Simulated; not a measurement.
# Co2P2Ag2, r2SCAN with spin-orbit coupling: a self-consistent calculation at fixed positions

Program: an electronic-structure code (development build), plane waves with its own PAW datasets. The cell is a known structure type with other elements put in, at an estimated volume. It was generated, and needn't be a real material.

## Input

Lengths are in Å, energies in eV and positions fractional. Keys for the starting density, mixing and convergence are left out.

```yaml
crystal:
  lattice:
    - [1.915683, 3.31806, 0.0]
    - [-1.915683, 3.31806, 0.0]
    - [0.0, 0.0, 7.522976]
  atoms:
    - { symbol: Co, position: [0.0, 0.0, 0.0] }
    - { symbol: Co, position: [0.0, 0.0, 0.5] }
    - { symbol: P, position: [0.3333, 0.3334, 0.25] }
    - { symbol: P, position: [0.6666, 0.6667, 0.75] }
    - { symbol: Ag, position: [0.3333, 0.3334, 0.75] }
    - { symbol: Ag, position: [0.6666, 0.6667, 0.25] }
kpoints:
  mp_grid: { grid: [5, 5, 3], shift: [0.0, 0.0, 0.5] }
magnetization:
  noncollinear: true
  spin_orbit: true
scf:
  occupations: { method: fermi_dirac, width: 0.0957 }
hamiltonian:
  pseudopotentials: { kind: paw_fr }
  xc: r2scan
basis:
  ecutwfc: 500
```

## Result

- Free energy: -26964.0786 eV per cell, -4494.0131 eV per atom (its zero depends on the PAW datasets)
- Energy extrapolated to zero smearing: -26963.9809 eV per cell
- Valence electrons: 82
- k-points at the start of the run: 18
- Spin: spinor wavefunctions, with every site's spin moment under 0.01 μB

Electrons near each atom are the smooth valence density's integral over a sphere (radii in Å: Co 1.39, P 1.39, Ag 1.40). The spheres may overlap, only waves up to 11 Å⁻¹ are summed, and the values aren't ionic charges.

| Atom | Electrons |
|---|---|
| Co 1 | 16.12 |
| Co 2 | 16.12 |
| P 3 | 5.10 |
| P 4 | 5.10 |
| Ag 5 | 18.71 |
| Ag 6 | 18.71 |

Long-wave Fourier components of the smooth valence density, as its integral over the cell times exp(-iG·r), in electrons:

| h k l | d, Å | Re | Im |
|---|---|---|---|
| 0 0 2 | 3.761 | -6.17 | 0.00 |
| 0 1 0 | 3.318 | 10.8 | 0.00 |
| 1 0 0 | 3.318 | 10.8 | 0.00 |
| 1 1 0 | 3.318 | 10.8 | 0.00 |
| 0 1 1 | 3.036 | 18.8 | -0.01 |
| 0 1 -1 | 3.036 | -18.8 | 0.01 |
| 1 0 1 | 3.036 | 18.8 | 0.01 |
| 1 0 -1 | 3.036 | -18.8 | -0.01 |
| 1 1 1 | 3.036 | -18.9 | 0.00 |
| 1 1 -1 | 3.036 | 18.9 | 0.00 |
| 0 1 2 | 2.488 | 34.4 | 0.00 |
| 0 1 -2 | 2.488 | 34.4 | 0.00 |
| 1 0 2 | 2.488 | 34.4 | 0.00 |
| 1 0 -2 | 2.488 | 34.4 | 0.00 |

This state isn't known to be the ground state.
